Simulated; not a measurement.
# NiCl2, PBE: a self-consistent calculation at fixed positions

Program: an electronic-structure code (development build), plane waves with its own PAW datasets. The cell is disordered. It was generated, and needn't be a real material.

## Input

Lengths are in Å, energies in eV and positions fractional. Keys for the starting density, mixing and convergence are left out.

```yaml
crystal:
  lattice:
    - [4.097654, -0.030697, 1.203115]
    - [0.73511, 3.770899, 0.705624]
    - [0.484564, 0.265116, 4.288151]
  atoms:
    - { symbol: Ni, position: [0.355785, 0.191242, 0.192314] }
    - { symbol: Cl, position: [0.042016, 0.880946, 0.883067] }
    - { symbol: Cl, position: [0.64867, 0.526719, 0.503368] }
kpoints:
  mp_grid: { grid: [5, 5, 5], shift: [0.0, 0.0, 0.0] }
magnetization:
  spin_polarized: false
scf:
  occupations: { method: fermi_dirac }
  lower_state_search: "off"
hamiltonian:
  pseudopotentials: { kind: paw }
  xc: pbe
basis:
  ecutwfc: 420
```

## Result

- Free energy: -7997.5485 eV per cell, -2665.8495 eV per atom (its zero depends on the PAW datasets)
- Energy extrapolated to zero smearing: -7997.4211 eV per cell
- Valence electrons: 32
- k-points at the start of the run: 63
- Spin: not polarised

Electrons near each atom are the smooth valence density's integral over a sphere (radii in Å: Ni 1.38, Cl 1.28). The spheres may overlap, only waves up to 11 Å⁻¹ are summed, and the values aren't ionic charges.

| Atom | Electrons |
|---|---|
| Ni 1 | 16.73 |
| Cl 2 | 6.07 |
| Cl 3 | 6.07 |

Long-wave Fourier components of the smooth valence density, as its integral over the cell times exp(-iG·r), in electrons:

| h k l | d, Å | Re | Im |
|---|---|---|---|
| 0 0 1 | 3.913 | 4.09 | -10.7 |
| 1 0 0 | 3.900 | -7.47 | -9.20 |
| 0 1 0 | 3.736 | 4.19 | -9.97 |
| 1 0 1 | 3.423 | -7.61 | 2.77 |
| 0 1 1 | 3.006 | -6.33 | -6.23 |
| 1 1 1 | 2.994 | -1.20 | 19.7 |
| 1 1 0 | 2.908 | -8.31 | 2.47 |
| 1 -1 0 | 2.527 | 9.56 | -14.6 |
| 0 1 -1 | 2.475 | 17.1 | -0.24 |
| 1 0 -1 | 2.379 | 8.82 | -14.0 |
| 1 -1 1 | 2.223 | -6.62 | -8.10 |
| 1 1 2 | 2.061 | 9.92 | 4.54 |
| 1 0 2 | 2.061 | -0.96 | 13.5 |
| 2 0 1 | 2.055 | 10.8 | 7.86 |

This state isn't known to be the ground state.
